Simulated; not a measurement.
# Fe4Te4Sr2O6NH3, PBE: a self-consistent calculation at fixed positions

Program: an electronic-structure code (development build), plane waves with its own PAW datasets. The cell is a stack of two films. It was generated, and needn't be a real material.

## Input

Lengths are in Å, energies in eV and positions fractional. Keys for the starting density, mixing and convergence are left out.

```yaml
crystal:
  lattice:
    - [6.074776, -0.00352, 0.007194]
    - [-0.002113, 3.667553, -0.009728]
    - [0.015059, -0.033913, 12.782601]
  atoms:
    - { symbol: Fe, position: [0.522812, 0.577952, 0.121906] }
    - { symbol: Fe, position: [0.522398, 0.08092, 0.365549] }
    - { symbol: Fe, position: [0.020764, 0.579859, 0.122552] }
    - { symbol: Fe, position: [0.020423, 0.083597, 0.365912] }
    - { symbol: Te, position: [0.771365, 0.085851, 0.041547] }
    - { symbol: Te, position: [0.772126, 0.582194, 0.284591] }
    - { symbol: Te, position: [0.271657, 0.074679, 0.203734] }
    - { symbol: Te, position: [0.270881, 0.578917, 0.448153] }
    - { symbol: Sr, position: [0.134767, 0.01996, 0.71989] }
    - { symbol: Sr, position: [0.633923, 0.018578, 0.565883] }
    - { symbol: O, position: [0.825298, 0.01487, 0.874462] }
    - { symbol: O, position: [0.540499, 0.014983, 0.962309] }
    - { symbol: O, position: [0.539187, 0.018037, 0.785467] }
    - { symbol: "N", position: [0.635257, 0.01569, 0.873654] }
    - { symbol: O, position: [0.36214, 0.511775, 0.621001] }
    - { symbol: O, position: [0.184031, 0.518666, 0.873924] }
    - { symbol: O, position: [0.859287, 0.520905, 0.66304] }
    - { symbol: H, position: [0.286847, 0.517512, 0.552346] }
    - { symbol: H, position: [0.328479, 0.513507, 0.874438] }
    - { symbol: H, position: [0.786698, 0.515938, 0.732455] }
kpoints:
  mp_grid: { grid: [3, 5, 2], shift: [0.5, 0.0, 0.0] }
magnetization:
  spin_polarized: false
scf:
  occupations: { method: fermi_dirac }
  lower_state_search: "off"
hamiltonian:
  pseudopotentials: { kind: paw }
  xc: pbe
basis:
  ecutwfc: 420
```

## Result

- Free energy: -56752.6739 eV per cell, -2837.6337 eV per atom (its zero depends on the PAW datasets)
- Energy extrapolated to zero smearing: -56752.4578 eV per cell
- Valence electrons: 192
- k-points at the start of the run: 16
- Spin: not polarised

Electrons near each atom are the smooth valence density's integral over a sphere (radii in Å: Fe 1.40, Te 1.40, Sr 1.40, O 0.95, N 1.02, H 0.66). The spheres may overlap, only waves up to 11 Å⁻¹ are summed, and the values aren't ionic charges.

| Atom | Electrons |
|---|---|
| Fe 1 | 15.81 |
| Fe 2 | 15.92 |
| Fe 3 | 15.74 |
| Fe 4 | 15.79 |
| Te 5 | 14.93 |
| Te 6 | 14.30 |
| Te 7 | 14.29 |
| Te 8 | 14.69 |
| Sr 9 | 8.07 |
| Sr 10 | 8.18 |
| O 11 | 6.28 |
| O 12 | 6.20 |
| O 13 | 5.97 |
| N 14 | 7.16 |
| O 15 | 5.86 |
| O 16 | 5.86 |
| O 17 | 5.82 |
| H 18 | 1.38 |
| H 19 | 1.35 |
| H 20 | 1.01 |

Long-wave Fourier components of the smooth valence density, as its integral over the cell times exp(-iG·r), in electrons:

| h k l | d, Å | Re | Im |
|---|---|---|---|
| 0 0 1 | 12.782 | 3.69 | -40.8 |
| 0 0 2 | 6.391 | -8.44 | 0.77 |
| 1 0 0 | 6.075 | -9.03 | 5.04 |
| 1 0 1 | 5.492 | 0.72 | 17.2 |
| 1 0 -1 | 5.482 | 3.26 | 20.5 |
| 1 0 2 | 4.408 | -8.96 | 3.79 |
| 1 0 -2 | 4.398 | -8.99 | 5.12 |
| 0 0 3 | 4.261 | 3.71 | -22.0 |
| 0 1 0 | 3.667 | 12.0 | -1.79 |
| 0 1 -1 | 3.530 | -0.20 | -2.80 |
| 0 1 1 | 3.520 | 0.88 | 9.87 |
| 1 0 3 | 3.492 | -1.00 | 18.5 |
| 1 0 -3 | 3.484 | 13.3 | 31.5 |
| 0 0 4 | 3.196 | -40.0 | -2.99 |

This state isn't known to be the ground state.
